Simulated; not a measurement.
# OsF6K, PBE: a self-consistent calculation at fixed positions

Program: an electronic-structure code (development build), plane waves with its own PAW datasets. The cell is strained, with displaced atoms. It was generated, and needn't be a real material.

## Input

Lengths are in Å, energies in eV and positions fractional. Keys for the starting density, mixing and convergence are left out.

```yaml
crystal:
  lattice:
    - [5.106924, 0.007886, 0.031917]
    - [-0.630475, 5.08381, -0.021878]
    - [-0.608075, -0.745, 4.989298]
  atoms:
    - { symbol: Os, position: [0.021785, 0.006657, 0.97324] }
    - { symbol: F, position: [0.677072, 0.778963, 0.104417] }
    - { symbol: F, position: [0.116172, 0.739555, 0.782156] }
    - { symbol: F, position: [0.801609, 0.117308, 0.682504] }
    - { symbol: F, position: [0.295181, 0.21673, 0.915255] }
    - { symbol: F, position: [0.872623, 0.292886, 0.215111] }
    - { symbol: F, position: [0.193891, 0.91681, 0.276575] }
    - { symbol: K, position: [0.454182, 0.451123, 0.455527] }
kpoints:
  mp_grid: { grid: [4, 4, 4], shift: [0.0, 0.0, 0.0] }
magnetization:
  spin_polarized: false
scf:
  occupations: { method: fermi_dirac }
  lower_state_search: "off"
hamiltonian:
  pseudopotentials: { kind: paw }
  xc: pbe
basis:
  ecutwfc: 420
```

## Result

- Free energy: -17770.4569 eV per cell, -2221.3071 eV per atom (its zero depends on the PAW datasets)
- Energy extrapolated to zero smearing: -17770.2635 eV per cell
- Valence electrons: 67
- k-points at the start of the run: 36
- Spin: not polarised

Electrons near each atom are the smooth valence density's integral over a sphere (radii in Å: Os 1.40, F 0.96, K 1.40). The spheres may overlap, only waves up to 11 Å⁻¹ are summed, and the values aren't ionic charges.

| Atom | Electrons |
|---|---|
| Os 1 | 16.17 |
| F 2 | 6.62 |
| F 3 | 6.84 |
| F 4 | 6.68 |
| F 5 | 6.83 |
| F 6 | 6.65 |
| F 7 | 6.75 |
| K 8 | 7.79 |

Long-wave Fourier components of the smooth valence density, as the integral over the cell of the density times exp(-iG·r), in electrons:

| h k l | d, Å | Re | Im |
|---|---|---|---|
| 0 1 0 | 5.027 | 16.5 | -3.48 |
| 1 0 0 | 5.025 | 14.5 | -3.41 |
| 0 0 1 | 4.990 | 15.2 | -1.16 |
| 0 1 -1 | 3.843 | 13.5 | -1.34 |
| 1 -1 0 | 3.830 | 13.8 | -1.98 |
| 1 0 -1 | 3.801 | 9.59 | -5.75 |
| 1 1 0 | 3.330 | 18.6 | -1.15 |
| 1 0 1 | 3.327 | 14.9 | 2.15 |
| 0 1 1 | 3.301 | 14.5 | 5.07 |
| 1 -1 1 | 3.059 | 10.6 | -2.13 |
| 1 1 -1 | 3.046 | 9.11 | -7.53 |
| 1 -1 -1 | 3.018 | 10.8 | -1.36 |
| 1 1 1 | 2.557 | -18.9 | -3.62 |
| 0 2 0 | 2.513 | -4.41 | 2.81 |

This state isn't known to be the ground state.
